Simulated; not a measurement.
# Dy2Mn2Si2, r2SCAN: a self-consistent calculation at fixed positions

Program: an electronic-structure code (development build), plane waves with its own PAW datasets. The cell is a known structure type with other elements put in, then strained and with its atoms displaced. It was generated, and needn't be a real material.

## Input

Lengths are in Å, energies in eV and positions fractional. Keys for the starting density, mixing and convergence are left out.

```yaml
crystal:
  lattice:
    - [3.862353, -0.061786, -0.015019]
    - [-0.061786, 3.745546, 0.083565]
    - [-0.026778, 0.148986, 6.92501]
  atoms:
    - { symbol: Dy, position: [0.268023, 0.30401, 0.636853] }
    - { symbol: Dy, position: [0.766256, 0.752968, 0.318258] }
    - { symbol: Mn, position: [0.723892, 0.242724, 0.028537] }
    - { symbol: Mn, position: [0.251816, 0.654429, 0.008836] }
    - { symbol: Si, position: [0.297772, 0.239299, 0.222212] }
    - { symbol: Si, position: [0.765847, 0.814818, 0.751443] }
kpoints:
  mp_grid: { grid: [5, 5, 3], shift: [0.0, 0.0, 0.0] }
magnetization:
  spin_polarized: false
scf:
  occupations: { method: fermi_dirac }
  lower_state_search: standard
hamiltonian:
  pseudopotentials: { kind: paw }
  xc: r2scan
basis:
  ecutwfc: 500
```

## Result

- Free energy: -30312.6362 eV per cell, -5052.1060 eV per atom (its zero depends on the PAW datasets)
- Energy extrapolated to zero smearing: -30312.3207 eV per cell
- Valence electrons: 78
- k-points at the start of the run: 38
- Spin: not polarised

Electrons near each atom are the smooth valence density's integral over a sphere (radii in Å: Dy 1.40, Mn 1.40, Si 1.40). The spheres may overlap, only waves up to 11 Å⁻¹ are summed, and the values aren't ionic charges.

| Atom | Electrons |
|---|---|
| Dy 1 | 18.03 |
| Dy 2 | 18.18 |
| Mn 3 | 14.97 |
| Mn 4 | 14.89 |
| Si 5 | 4.24 |
| Si 6 | 3.51 |

Long-wave Fourier components of the smooth valence density, as the integral over the cell of the density times exp(-iG·r), in electrons:

| h k l | d, Å | Re | Im |
|---|---|---|---|
| 0 0 1 | 6.920 | 8.95 | -5.96 |
| 1 0 0 | 3.861 | -2.69 | -0.04 |
| 0 1 0 | 3.741 | -9.81 | -1.40 |
| 0 0 2 | 3.460 | 7.44 | -9.10 |
| 1 0 -1 | 3.381 | -22.7 | 4.12 |
| 1 0 1 | 3.362 | 19.5 | 1.17 |
| 0 1 1 | 3.353 | 14.8 | -2.21 |
| 0 1 -1 | 3.233 | -20.5 | 3.51 |
| 1 -1 0 | 2.731 | 6.94 | 6.05 |
| 1 1 0 | 2.644 | -5.64 | 14.3 |
| 0 1 2 | 2.597 | -26.5 | -2.49 |
| 1 0 -2 | 2.585 | 15.4 | -9.13 |
| 1 -1 -1 | 2.573 | -25.4 | 2.81 |
| 1 0 2 | 2.568 | -19.3 | -3.53 |

This state isn't known to be the ground state. Spin polarisation was switched off, and a magnetic state may lie much lower.
